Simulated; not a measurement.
# Ca2I2F2, PBE: a self-consistent calculation at fixed positions

Program: an electronic-structure code (development build), plane waves with its own PAW datasets. The cell is a known structure type with other elements put in, then strained and with its atoms displaced. It was generated, and needn't be a real material.

## Input

Lengths are in Å, energies in eV and positions fractional. Keys for the starting density, mixing and convergence are left out.

```yaml
crystal:
  lattice:
    - [4.502756, 0.001379, -0.037831]
    - [0.001379, 4.528619, 0.030892]
    - [-0.06472, 0.05285, 7.805483]
  atoms:
    - { symbol: Ca, position: [0.280433, 0.280967, 0.170695] }
    - { symbol: Ca, position: [0.745487, 0.730256, 0.837818] }
    - { symbol: I, position: [0.221925, 0.196032, 0.648085] }
    - { symbol: I, position: [0.728416, 0.717377, 0.346964] }
    - { symbol: F, position: [0.717704, 0.249285, 0.995952] }
    - { symbol: F, position: [0.269447, 0.76145, 0.007747] }
kpoints:
  mp_grid: { grid: [4, 4, 3], shift: [0.5, 0.0, 0.5] }
magnetization:
  spin_polarized: false
scf:
  occupations: { method: fermi_dirac, width: 0.022 }
  lower_state_search: "off"
hamiltonian:
  pseudopotentials: { kind: paw }
  xc: pbe
basis:
  ecutwfc: 420
```

## Result

- Free energy: -20286.3183 eV per cell, -3381.0530 eV per atom (its zero depends on the PAW datasets)
- Energy extrapolated to zero smearing: -20286.3183 eV per cell
- Valence electrons: 68
- k-points at the start of the run: 24
- Spin: not polarised

Electrons near each atom are the smooth valence density's integral over a sphere (radii in Å: Ca 1.40, I 1.40, F 0.96). The spheres may overlap, only waves up to 11 Å⁻¹ are summed, and the values aren't ionic charges.

| Atom | Electrons |
|---|---|
| Ca 1 | 8.25 |
| Ca 2 | 8.22 |
| I 3 | 15.12 |
| I 4 | 15.14 |
| F 5 | 6.67 |
| F 6 | 6.67 |

Long-wave Fourier components of the smooth valence density, as its integral over the cell times exp(-iG·r), in electrons:

| h k l | d, Å | Re | Im |
|---|---|---|---|
| 0 0 1 | 7.804 | 4.14 | -0.68 |
| 0 1 0 | 4.528 | -0.09 | 0.54 |
| 1 0 0 | 4.502 | -3.16 | 0.12 |
| 0 1 1 | 3.940 | 6.79 | 6.20 |
| 1 0 -1 | 3.928 | -11.0 | -3.56 |
| 0 0 2 | 3.902 | -2.13 | -0.18 |
| 0 1 -1 | 3.894 | -9.91 | -5.44 |
| 1 0 1 | 3.872 | 4.81 | 4.63 |
| 1 1 0 | 3.194 | -19.2 | -7.40 |
| 1 -1 0 | 3.192 | 21.4 | -3.85 |
| 1 -1 -1 | 2.977 | -18.3 | 0.60 |
| 0 1 2 | 2.976 | -25.9 | -5.13 |
| 1 0 -2 | 2.973 | 27.9 | 2.02 |
| 1 1 -1 | 2.958 | 12.4 | 5.00 |

This state isn't known to be the ground state.
